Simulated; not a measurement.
# BeK4P2, PBE: a self-consistent calculation at fixed positions

Program: an electronic-structure code (development build), plane waves with its own PAW datasets. The cell is a known structure type with other elements put in, then strained and with its atoms displaced. It was generated, and needn't be a real material.

## Input

Lengths are in Å, energies in eV and positions fractional. Keys for the starting density, mixing and convergence are left out.

```yaml
crystal:
  lattice:
    - [2.564153, 4.732897, 0.064596]
    - [-2.901152, 4.927463, 0.138226]
    - [0.000866, -3.04284, 8.396461]
  atoms:
    - { symbol: Be, position: [0.016455, 0.988601, 0.002159] }
    - { symbol: K, position: [0.386717, 0.366828, 0.13026] }
    - { symbol: K, position: [0.617457, 0.632009, 0.871516] }
    - { symbol: P, position: [0.08217, 0.070983, 0.228222] }
    - { symbol: P, position: [0.910552, 0.930319, 0.748426] }
    - { symbol: K, position: [0.20218, 0.208259, 0.615684] }
    - { symbol: K, position: [0.812569, 0.766157, 0.372885] }
kpoints:
  mp_grid: { grid: [4, 4, 2], shift: [0.5, 0.5, 0.5] }
magnetization:
  spin_polarized: false
scf:
  occupations: { method: cold, width: 0.0316 }
  lower_state_search: "off"
hamiltonian:
  pseudopotentials: { kind: paw }
  xc: pbe
basis:
  ecutwfc: 420
```

## Result

- Free energy: -7757.7909 eV per cell, -1108.2558 eV per atom (its zero depends on the PAW datasets)
- Energy extrapolated to zero smearing: -7757.7909 eV per cell
- Valence electrons: 48
- k-points at the start of the run: 16
- Spin: not polarised

Electrons near each atom are the smooth valence density's integral over a sphere (radii in Å: Be 1.31, K 1.40, P 1.39). The spheres may overlap, only waves up to 11 Å⁻¹ are summed, and the values aren't ionic charges.

| Atom | Electrons |
|---|---|
| Be 1 | 2.11 |
| K 2 | 7.85 |
| K 3 | 7.85 |
| P 4 | 4.52 |
| P 5 | 4.37 |
| K 6 | 7.84 |
| K 7 | 7.84 |

Long-wave Fourier components of the smooth valence density, as its integral over the cell times exp(-iG·r), in electrons:

| h k l | d, Å | Re | Im |
|---|---|---|---|
| 0 0 1 | 8.457 | 1.76 | -0.41 |
| 0 1 0 | 4.845 | 1.23 | 0.22 |
| 1 1 -1 | 4.699 | 1.50 | -0.33 |
| 1 1 0 | 4.566 | -6.29 | -0.38 |
| 1 0 0 | 4.536 | 1.73 | -0.07 |
| 0 1 -1 | 4.503 | -5.28 | -0.61 |
| 1 0 -1 | 4.335 | -7.22 | 0.70 |
| 0 0 2 | 4.228 | -5.67 | -0.99 |
| 0 1 1 | 3.957 | -6.92 | 0.67 |
| 1 1 -2 | 3.764 | -8.04 | 0.11 |
| 1 0 1 | 3.727 | -8.75 | -0.18 |
| 1 1 1 | 3.567 | 16.5 | 0.22 |
| 0 1 -2 | 3.450 | 16.7 | 0.91 |
| 1 0 -2 | 3.414 | 15.6 | -0.84 |

This state isn't known to be the ground state.
